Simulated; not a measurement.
# Cr2HgS4, RPBE with spin-orbit coupling: a self-consistent calculation at fixed positions

Program: an electronic-structure code (development build), plane waves with its own PAW datasets. The cell is a known structure type with other elements put in, then strained and with its atoms displaced. It was generated, and needn't be a real material.

## Input

Lengths are in Å, energies in eV and positions fractional. Keys for the starting density, mixing and convergence are left out.

```yaml
crystal:
  lattice:
    - [0.074692, 5.421571, -0.059524]
    - [5.629799, 0.074692, -0.083656]
    - [2.930445, 2.803772, -5.212049]
  atoms:
    - { symbol: Cr, position: [0.528839, 0.534025, 0.977134], spin: 3, spin_axis: [0.44373, 0.42455, -0.78921] }
    - { symbol: Hg, position: [0.004687, 0.999491, 0.984784] }
    - { symbol: Cr, position: [0.757608, 0.296615, 0.481619], spin: 3, spin_axis: [0.44373, 0.42455, -0.78921] }
    - { symbol: S, position: [0.42096, 0.425577, 0.714887] }
    - { symbol: S, position: [0.6109, 0.103281, 0.287832] }
    - { symbol: S, position: [0.904365, 0.841726, 0.713654] }
    - { symbol: S, position: [0.155897, 0.598486, 0.271033] }
kpoints:
  mp_grid: { grid: [4, 4, 4], shift: [0.0, 0.0, 0.0] }
magnetization:
  noncollinear: true
  spin_orbit: true
scf:
  occupations: { method: fermi_dirac }
hamiltonian:
  pseudopotentials: { kind: paw_fr }
  xc: rpbe
basis:
  ecutwfc: 420
```

## Result

- Free energy: -24257.2264 eV per cell, -3465.3181 eV per atom (its zero depends on the PAW datasets)
- Energy extrapolated to zero smearing: -24257.1717 eV per cell
- Valence electrons: 72
- k-points at the start of the run: 64
- Spin: spinor wavefunctions
- Total spin moment of the cell: about (1.1, 3.3, -4.8) μB

Electrons near each atom are the smooth valence density's integral over a sphere (radii in Å: Cr 1.40, Hg 1.40, S 1.32). The spheres may overlap, only waves up to 11 Å⁻¹ are summed, and the values aren't ionic charges. The spin moments are the program's own, under a smooth weight round each atom that overlaps its neighbours', so an atom can show some of a neighbour's spin and they needn't add up to the total.

| Atom | Electrons | Spin moment (x, y, z), μB |
|---|---|---|
| Cr 1 | 13.43 | 0.49, 1.46, -2.11 |
| Hg 2 | 18.59 | 0.01, 0.02, -0.03 |
| Cr 3 | 13.39 | 0.51, 1.52, -2.20 |
| S 4 | 5.42 | 0.00, 0.00, 0.01 |
| S 5 | 5.29 | -0.01, -0.04, 0.06 |
| S 6 | 5.39 | 0.00, -0.01, 0.01 |
| S 7 | 5.45 | 0.00, 0.01, -0.01 |

Long-wave Fourier components of the smooth valence density, as its integral over the cell times exp(-iG·r), in electrons:

| h k l | d, Å | Re | Im |
|---|---|---|---|
| 0 0 1 | 5.138 | 12.9 | 1.85 |
| 0 1 1 | 4.998 | 5.01 | 12.5 |
| 0 1 0 | 4.875 | -0.01 | -7.03 |
| 1 0 1 | 4.836 | 4.70 | -9.76 |
| 1 0 0 | 4.752 | 4.25 | 12.7 |
| 1 1 1 | 3.956 | 15.2 | 0.59 |
| 1 -1 0 | 3.852 | 15.0 | -2.57 |
| 1 1 2 | 3.191 | 31.5 | -11.0 |
| 1 -1 -1 | 3.090 | 29.3 | -11.9 |
| 1 1 0 | 3.081 | 31.3 | 3.26 |
| 1 -1 1 | 3.075 | 32.7 | 16.3 |
| 0 1 2 | 2.965 | 4.10 | -7.64 |
| 1 0 2 | 2.924 | 1.64 | 9.91 |
| 0 1 -1 | 2.888 | 8.12 | 11.1 |

This state isn't known to be the ground state.
